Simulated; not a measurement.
# Mg2N4Be4F3La, PBE: a self-consistent calculation at fixed positions

Program: an electronic-structure code (development build), plane waves with its own PAW datasets. The cell is a stack of two films. It was generated, and needn't be a real material.

## Input

Lengths are in Å, energies in eV and positions fractional. Keys for the starting density, mixing and convergence are left out.

```yaml
crystal:
  lattice:
    - [3.381688, 0.038824, -0.013106]
    - [0.998983, 4.564452, -0.006693]
    - [-0.036142, -0.006308, 9.5279]
  atoms:
    - { symbol: Mg, position: [0.214315, 0.775196, 0.119967] }
    - { symbol: Mg, position: [0.647235, 0.798703, 0.423794] }
    - { symbol: "N", position: [0.623021, 0.073502, 0.049694] }
    - { symbol: "N", position: [0.190214, 0.078434, 0.340013] }
    - { symbol: "N", position: [0.650126, 0.513088, 0.207544] }
    - { symbol: "N", position: [0.117014, 0.504251, 0.525216] }
    - { symbol: Be, position: [0.664802, 0.422839, 0.04947] }
    - { symbol: Be, position: [0.175869, 0.431391, 0.330346] }
    - { symbol: Be, position: [0.731764, 0.16208, 0.24742] }
    - { symbol: Be, position: [0.161388, 0.125331, 0.504679] }
    - { symbol: F, position: [0.366689, 0.377388, 0.821205] }
    - { symbol: F, position: [0.918273, 0.11602, 0.650994] }
    - { symbol: La, position: [0.684314, 0.747076, 0.746131] }
    - { symbol: F, position: [0.019306, 0.002239, 0.929338] }
kpoints:
  mp_grid: { grid: [6, 4, 2], shift: [0.0, 0.0, 0.5] }
magnetization:
  spin_polarized: false
scf:
  occupations: { method: fermi_dirac }
  lower_state_search: "off"
hamiltonian:
  pseudopotentials: { kind: paw }
  xc: pbe
basis:
  ecutwfc: 420
```

## Result

- Free energy: -14431.8800 eV per cell, -1030.8486 eV per atom (its zero depends on the PAW datasets)
- Energy extrapolated to zero smearing: -14431.8145 eV per cell
- Valence electrons: 80
- k-points at the start of the run: 24
- Spin: not polarised

Electrons near each atom are the smooth valence density's integral over a sphere (radii in Å: Mg 1.40, N 1.02, Be 1.31, F 0.96, La 1.40). The spheres may overlap, only waves up to 11 Å⁻¹ are summed, and the values aren't ionic charges.

| Atom | Electrons |
|---|---|
| Mg 1 | 9.68 |
| Mg 2 | 9.66 |
| N 3 | 4.76 |
| N 4 | 5.15 |
| N 5 | 5.10 |
| N 6 | 4.79 |
| Be 7 | 3.22 |
| Be 8 | 2.90 |
| Be 9 | 3.15 |
| Be 10 | 3.77 |
| F 11 | 6.69 |
| F 12 | 6.77 |
| La 13 | 8.23 |
| F 14 | 6.70 |

Long-wave Fourier components of the smooth valence density, as its integral over the cell times exp(-iG·r), in electrons:

| h k l | d, Å | Re | Im |
|---|---|---|---|
| 0 0 1 | 9.528 | 1.00 | 0.25 |
| 0 0 2 | 4.764 | -1.16 | 0.00 |
| 0 1 0 | 4.553 | 8.35 | 7.85 |
| 0 1 -1 | 4.110 | -3.49 | -0.93 |
| 0 1 1 | 4.106 | 10.3 | -1.21 |
| 1 0 0 | 3.295 | 1.51 | 0.38 |
| 0 1 -2 | 3.293 | 4.83 | 1.05 |
| 0 1 2 | 3.289 | 9.26 | 4.64 |
| 0 0 3 | 3.176 | -4.08 | -10.4 |
| 1 0 -1 | 3.121 | 1.25 | -9.96 |
| 1 0 1 | 3.107 | -4.34 | -1.51 |
| 1 1 0 | 3.010 | 5.26 | -1.12 |
| 1 1 -1 | 2.877 | 22.9 | 7.03 |
| 1 1 1 | 2.864 | 7.83 | 6.12 |

This state isn't known to be the ground state.
